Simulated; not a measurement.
# Gd2Se2O2, RPBE with spin-orbit coupling: a self-consistent calculation at fixed positions

Program: an electronic-structure code (development build), plane waves with its own PAW datasets. The cell is a known structure type with other elements put in, at an estimated volume. It was generated, and needn't be a real material.

## Input

Lengths are in Å, energies in eV and positions fractional. Keys for the starting density, mixing and convergence are left out.

```yaml
crystal:
  lattice:
    - [4.036144, 0.0, 0.0]
    - [0.0, 4.036144, 0.0]
    - [0.0, 0.0, 7.0522]
  atoms:
    - { symbol: Gd, position: [0.25, 0.25, 0.18955], spin: 7, spin_axis: [1.0, 0.0, 0.0] }
    - { symbol: Gd, position: [0.75, 0.75, 0.81045], spin: 7, spin_axis: [1.0, 0.0, 0.0] }
    - { symbol: Se, position: [0.25, 0.25, 0.6367] }
    - { symbol: Se, position: [0.75, 0.75, 0.3633] }
    - { symbol: O, position: [0.75, 0.25, 0.0] }
    - { symbol: O, position: [0.25, 0.75, 0.0] }
kpoints:
  mp_grid: { grid: [5, 5, 3], shift: [0.0, 0.0, 0.5] }
magnetization:
  noncollinear: true
  spin_orbit: true
scf:
  occupations: { method: fermi_dirac }
hamiltonian:
  pseudopotentials: { kind: paw_fr }
  xc: rpbe
basis:
  ecutwfc: 420
```

## Result

- Free energy: -30803.5507 eV per cell, -5133.9251 eV per atom (its zero depends on the PAW datasets)
- Energy extrapolated to zero smearing: -30803.4758 eV per cell
- Valence electrons: 80
- k-points at the start of the run: 18
- Spin: spinor wavefunctions
- Total spin moment of the cell: about (12.9, 0.0, 0.0) μB

Electrons near each atom are the smooth valence density's integral over a sphere (radii in Å: Gd 1.40, Se 1.40, O 0.95). The spheres may overlap, only waves up to 11 Å⁻¹ are summed, and the values aren't ionic charges. The spin moments are the program's own, under a smooth weight round each atom that overlaps its neighbours', so an atom can show some of a neighbour's spin and they needn't add up to the total.

| Atom | Electrons | Spin moment (x, y, z), μB |
|---|---|---|
| Gd 1 | 15.64 | 6.57, 0.00, 0.00 |
| Gd 2 | 15.64 | 6.57, 0.00, 0.00 |
| Se 3 | 14.89 | -0.21, 0.00, 0.00 |
| Se 4 | 14.89 | -0.21, 0.00, 0.00 |
| O 5 | 5.61 | 0.02, 0.00, 0.00 |
| O 6 | 5.61 | 0.02, 0.00, 0.00 |

Long-wave Fourier components of the smooth valence density, as its integral over the cell times exp(-iG·r), in electrons:

| h k l | d, Å | Re | Im |
|---|---|---|---|
| 0 0 1 | 7.052 | 3.99 | 0.00 |
| 0 0 2 | 3.526 | -10.6 | 0.00 |
| 0 1 1 | 3.503 | -3.70 | 0.00 |
| 0 1 -1 | 3.503 | 3.70 | 0.00 |
| 1 0 1 | 3.503 | -3.70 | 0.00 |
| 1 0 -1 | 3.503 | 3.70 | 0.00 |
| 1 1 0 | 2.854 | -32.1 | 0.00 |
| 1 -1 0 | 2.854 | 32.1 | 0.00 |
| 0 1 2 | 2.655 | -32.6 | 0.00 |
| 0 1 -2 | 2.655 | 32.6 | 0.00 |
| 1 0 2 | 2.655 | -32.6 | 0.00 |
| 1 0 -2 | 2.655 | 32.6 | 0.00 |
| 1 1 1 | 2.646 | 14.4 | 0.00 |
| 1 1 -1 | 2.646 | 14.4 | 0.00 |

This state isn't known to be the ground state.
